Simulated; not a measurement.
# Rb2Cl6Pb, r2SCAN: a self-consistent calculation at fixed positions

Program: an electronic-structure code (development build), plane waves with its own PAW datasets. The cell is a slab in vacuum. It was generated, and needn't be a real material.

## Input

Lengths are in Å, energies in eV and positions fractional. Keys for the starting density, mixing and convergence are left out.

```yaml
crystal:
  lattice:
    - [7.101341, 0.0, 0.0]
    - [3.550423, -6.376315, 0.0]
    - [0.0, 0.0, 20.75472489]
  atoms:
    - { symbol: Rb, position: [0.517713, 0.505257, 0.56755142] }
    - { symbol: Rb, position: [0.840088, 0.838109, 0.43795942] }
    - { symbol: Cl, position: [0.018781, 0.506652, 0.56818571] }
    - { symbol: Cl, position: [0.342054, 0.32922, 0.43517802] }
    - { symbol: Cl, position: [0.341175, 0.850221, 0.43582161] }
    - { symbol: Cl, position: [0.024485, 0.023748, 0.56350223] }
    - { symbol: Cl, position: [0.496373, 0.011734, 0.56900066] }
    - { symbol: Cl, position: [0.855166, 0.319087, 0.43099934] }
    - { symbol: Pb, position: [0.189025, 0.173601, 0.49828479] }
kpoints:
  mp_grid: { grid: [3, 3, 1], shift: [0.0, 0.5, 0.0] }
magnetization:
  spin_polarized: false
scf:
  occupations: { method: fermi_dirac }
hamiltonian:
  pseudopotentials: { kind: paw }
  xc: r2scan
basis:
  ecutwfc: 500
efield:
  axis: 3
  dipole_correction: true
  amplitude: -0.067
```

## Result

- Free energy: -24990.9409 eV per cell, -2776.7712 eV per atom (its zero depends on the PAW datasets)
- Energy extrapolated to zero smearing: -24990.9409 eV per cell
- Valence electrons: 74
- k-points at the start of the run: 5
- Spin: not polarised

Electrons near each atom are the smooth valence density's integral over a sphere (radii in Å: Rb 1.40, Cl 1.28, Pb 1.40). The spheres may overlap, only waves up to 11 Å⁻¹ are summed, and the values aren't ionic charges.

| Atom | Electrons |
|---|---|
| Rb 1 | 7.43 |
| Rb 2 | 7.44 |
| Cl 3 | 6.22 |
| Cl 4 | 6.29 |
| Cl 5 | 6.26 |
| Cl 6 | 6.28 |
| Cl 7 | 6.27 |
| Cl 8 | 6.23 |
| Pb 9 | 12.20 |

Long-wave Fourier components of the smooth valence density, as its integral over the cell times exp(-iG·r), in electrons:

| h k l | d, Å | Re | Im |
|---|---|---|---|
| 0 0 1 | 20.755 | -67.8 | 0.26 |
| 0 0 2 | 10.377 | 51.1 | -0.30 |
| 0 0 3 | 6.918 | -28.8 | 0.03 |
| 0 1 0 | 6.376 | 6.14 | -11.1 |
| 1 0 0 | 6.204 | 4.23 | -11.1 |
| 1 1 0 | 6.204 | -7.79 | -9.76 |
| 0 1 1 | 6.095 | -6.09 | 9.56 |
| 0 1 -1 | 6.095 | -6.09 | 11.9 |
| 1 0 1 | 5.944 | -3.68 | 9.91 |
| 1 0 -1 | 5.944 | -4.75 | 11.9 |
| 1 1 1 | 5.944 | 8.06 | 9.80 |
| 1 1 -1 | 5.944 | 7.14 | 9.05 |
| 0 1 2 | 5.433 | 5.85 | -7.68 |
| 0 1 -2 | 5.433 | 6.00 | -11.9 |

This state isn't known to be the ground state.
